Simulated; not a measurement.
# Pb2Tl4Hf2Se8, LDA: a self-consistent calculation at fixed positions

Program: an electronic-structure code (development build), plane waves with its own PAW datasets. The cell is a slab in vacuum. It was generated, and needn't be a real material.

## Input

Lengths are in Å, energies in eV and positions fractional. Keys for the starting density, mixing and convergence are left out.

```yaml
crystal:
  lattice:
    - [9.084782, 0.0, 0.0]
    - [1.890114, 6.794615, 0.0]
    - [0.0, 0.0, 20.77779853]
  atoms:
    - { symbol: Pb, position: [0.814602, 0.79975, 0.42815251] }
    - { symbol: Pb, position: [0.934316, 0.232136, 0.34913082] }
    - { symbol: Tl, position: [0.322578, 0.814282, 0.4417767] }
    - { symbol: Tl, position: [0.095253, 0.913503, 0.60972893] }
    - { symbol: Tl, position: [0.476214, 0.211278, 0.33958113] }
    - { symbol: Tl, position: [0.19705, 0.403801, 0.52690722] }
    - { symbol: Hf, position: [0.589349, 0.919171, 0.62109394] }
    - { symbol: Hf, position: [0.689623, 0.379594, 0.53228117] }
    - { symbol: Se, position: [0.748481, 0.183731, 0.62687962] }
    - { symbol: Se, position: [0.446377, 0.650991, 0.57275273] }
    - { symbol: Se, position: [0.554329, 0.108867, 0.50786528] }
    - { symbol: Se, position: [0.8323, 0.671748, 0.56947735] }
    - { symbol: Se, position: [0.14113, 0.544872, 0.3785099] }
    - { symbol: Se, position: [0.341254, 0.159354, 0.66041887] }
    - { symbol: Se, position: [0.669029, 0.496172, 0.41027763] }
    - { symbol: Se, position: [0.979349, 0.130051, 0.49263309] }
kpoints:
  mp_grid: { grid: [2, 3, 1], shift: [0.0, 0.0, 0.0] }
magnetization:
  spin_polarized: false
scf:
  occupations: { method: fermi_dirac }
hamiltonian:
  pseudopotentials: { kind: paw }
  xc: lda
basis:
  ecutwfc: 420
efield:
  axis: 3
  dipole_correction: true
```

## Result

- Free energy: -141816.1340 eV per cell, -8863.5084 eV per atom (its zero depends on the PAW datasets)
- Energy extrapolated to zero smearing: -141816.0802 eV per cell
- Valence electrons: 260
- k-points at the start of the run: 4
- Spin: not polarised

Electrons near each atom are the smooth valence density's integral over a sphere (radii in Å: Pb 1.40, Tl 1.40, Hf 1.40, Se 1.40). The spheres may overlap, only waves up to 11 Å⁻¹ are summed, and the values aren't ionic charges.

| Atom | Electrons |
|---|---|
| Pb 1 | 11.85 |
| Pb 2 | 11.84 |
| Tl 3 | 11.14 |
| Tl 4 | 11.15 |
| Tl 5 | 11.10 |
| Tl 6 | 11.15 |
| Hf 7 | 23.90 |
| Hf 8 | 24.05 |
| Se 9 | 15.20 |
| Se 10 | 15.02 |
| Se 11 | 15.06 |
| Se 12 | 15.01 |
| Se 13 | 14.78 |
| Se 14 | 14.92 |
| Se 15 | 15.02 |
| Se 16 | 14.91 |

Long-wave Fourier components of the smooth valence density, as its integral over the cell times exp(-iG·r), in electrons:

| h k l | d, Å | Re | Im |
|---|---|---|---|
| 0 0 1 | 20.778 | -210 | 19.8 |
| 0 0 2 | 10.389 | 96.1 | -33.0 |
| 1 0 0 | 8.752 | -28.5 | 41.1 |
| 1 0 1 | 8.066 | 13.2 | -62.1 |
| 1 0 -1 | 8.066 | 29.3 | -15.4 |
| 0 0 3 | 6.926 | 7.53 | 34.9 |
| 0 1 0 | 6.795 | 6.76 | -23.8 |
| 1 0 2 | 6.694 | 10.4 | 62.5 |
| 1 0 -2 | 6.694 | -21.6 | -2.02 |
| 0 1 1 | 6.458 | -4.20 | 43.7 |
| 0 1 -1 | 6.458 | 5.80 | -17.4 |
| 1 1 0 | 6.238 | 1.47 | -0.99 |
| 1 1 1 | 5.974 | -6.38 | -6.05 |
| 1 1 -1 | 5.974 | -10.0 | 15.3 |

This state isn't known to be the ground state.
